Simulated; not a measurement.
# Bi2Br12Ag2Cs4, r2SCAN: a self-consistent calculation at fixed positions

Program: an electronic-structure code (development build), plane waves with its own PAW datasets. The cell is a crystal's, with a point defect. It was generated, and needn't be a real material.

## Input

Lengths are in Å, energies in eV and positions fractional. Keys for the starting density, mixing and convergence are left out.

```yaml
crystal:
  lattice:
    - [-6.092577, 11.181541, 5.795802]
    - [5.850518, -0.039661, 5.633064]
    - [5.954783, 5.593836, -0.143925]
  atoms:
    - { symbol: Bi, position: [0.010384, 0.998557, 0.995716] }
    - { symbol: Bi, position: [0.49727, 0.494162, 0.022123] }
    - { symbol: Br, position: [0.23568, 0.735424, 0.515946] }
    - { symbol: Ag, position: [0.742976, 0.207367, 0.507161] }
    - { symbol: Cs, position: [0.13119, 0.368178, 0.24166] }
    - { symbol: Cs, position: [0.626419, 0.87567, 0.269042] }
    - { symbol: Cs, position: [0.374771, 0.126385, 0.732611] }
    - { symbol: Cs, position: [0.871632, 0.611995, 0.730266] }
    - { symbol: Br, position: [0.133079, 0.859656, 0.242307] }
    - { symbol: Br, position: [0.608139, 0.362552, 0.244925] }
    - { symbol: Br, position: [0.142202, 0.915732, 0.73133] }
    - { symbol: Br, position: [0.641262, 0.382536, 0.719456] }
    - { symbol: Br, position: [0.379768, 0.596986, 0.775376] }
    - { symbol: Br, position: [0.877501, 0.129318, 0.740979] }
    - { symbol: Ag, position: [0.36544, 0.638924, 0.225448] }
    - { symbol: Br, position: [0.878088, 0.076442, 0.287309] }
    - { symbol: Br, position: [0.132569, 0.348717, 0.757291] }
    - { symbol: Br, position: [0.630019, 0.895727, 0.715122] }
    - { symbol: Br, position: [0.381591, 0.132803, 0.2096] }
    - { symbol: Br, position: [0.895053, 0.628946, 0.247213] }
kpoints:
  mp_grid: { grid: [2, 3, 3], shift: [0.0, 0.5, 0.0] }
magnetization:
  spin_polarized: false
scf:
  occupations: { method: fermi_dirac, width: 0.022 }
  lower_state_search: "off"
hamiltonian:
  pseudopotentials: { kind: paw }
  xc: r2scan
basis:
  ecutwfc: 500
```

## Result

- Free energy: -96307.7406 eV per cell, -4815.3870 eV per atom (its zero depends on the PAW datasets)
- Energy extrapolated to zero smearing: -96307.7358 eV per cell
- Valence electrons: 188
- k-points at the start of the run: 10
- Spin: not polarised

Electrons near each atom are the smooth valence density's integral over a sphere (radii in Å: Bi 1.40, Br 1.40, Ag 1.40, Cs 1.40). The spheres may overlap, only waves up to 11 Å⁻¹ are summed, and the values aren't ionic charges.

| Atom | Electrons |
|---|---|
| Bi 1 | 12.61 |
| Bi 2 | 12.74 |
| Br 3 | 5.99 |
| Ag 4 | 17.91 |
| Cs 5 | 6.66 |
| Cs 6 | 6.66 |
| Cs 7 | 6.66 |
| Cs 8 | 6.67 |
| Br 9 | 6.08 |
| Br 10 | 6.18 |
| Br 11 | 6.07 |
| Br 12 | 6.05 |
| Br 13 | 6.08 |
| Br 14 | 6.06 |
| Ag 15 | 17.88 |
| Br 16 | 6.07 |
| Br 17 | 6.11 |
| Br 18 | 6.15 |
| Br 19 | 6.06 |
| Br 20 | 6.08 |

Long-wave Fourier components of the smooth valence density, as its integral over the cell times exp(-iG·r), in electrons:

| h k l | d, Å | Re | Im |
|---|---|---|---|
| 1 0 0 | 13.439 | -8.49 | 0.23 |
| 0 1 1 | 7.032 | 5.54 | 20.6 |
| 0 1 0 | 6.886 | -0.98 | -4.53 |
| 1 0 1 | 6.845 | -12.4 | -10.4 |
| 0 0 1 | 6.757 | 1.23 | -11.1 |
| 2 0 0 | 6.719 | -0.70 | 7.77 |
| 1 -1 0 | 6.604 | 3.41 | 13.4 |
| 1 1 1 | 6.541 | 11.7 | -17.4 |
| 1 -1 -1 | 5.960 | 32.0 | -3.70 |
| 1 1 0 | 5.742 | 52.9 | 7.27 |
| 2 0 1 | 5.602 | 53.5 | 0.09 |
| 1 0 -1 | 5.461 | 7.61 | -28.0 |
| 2 -1 0 | 5.282 | 6.93 | -19.6 |
| 2 1 1 | 5.158 | -4.77 | -3.04 |

This state isn't known to be the ground state.
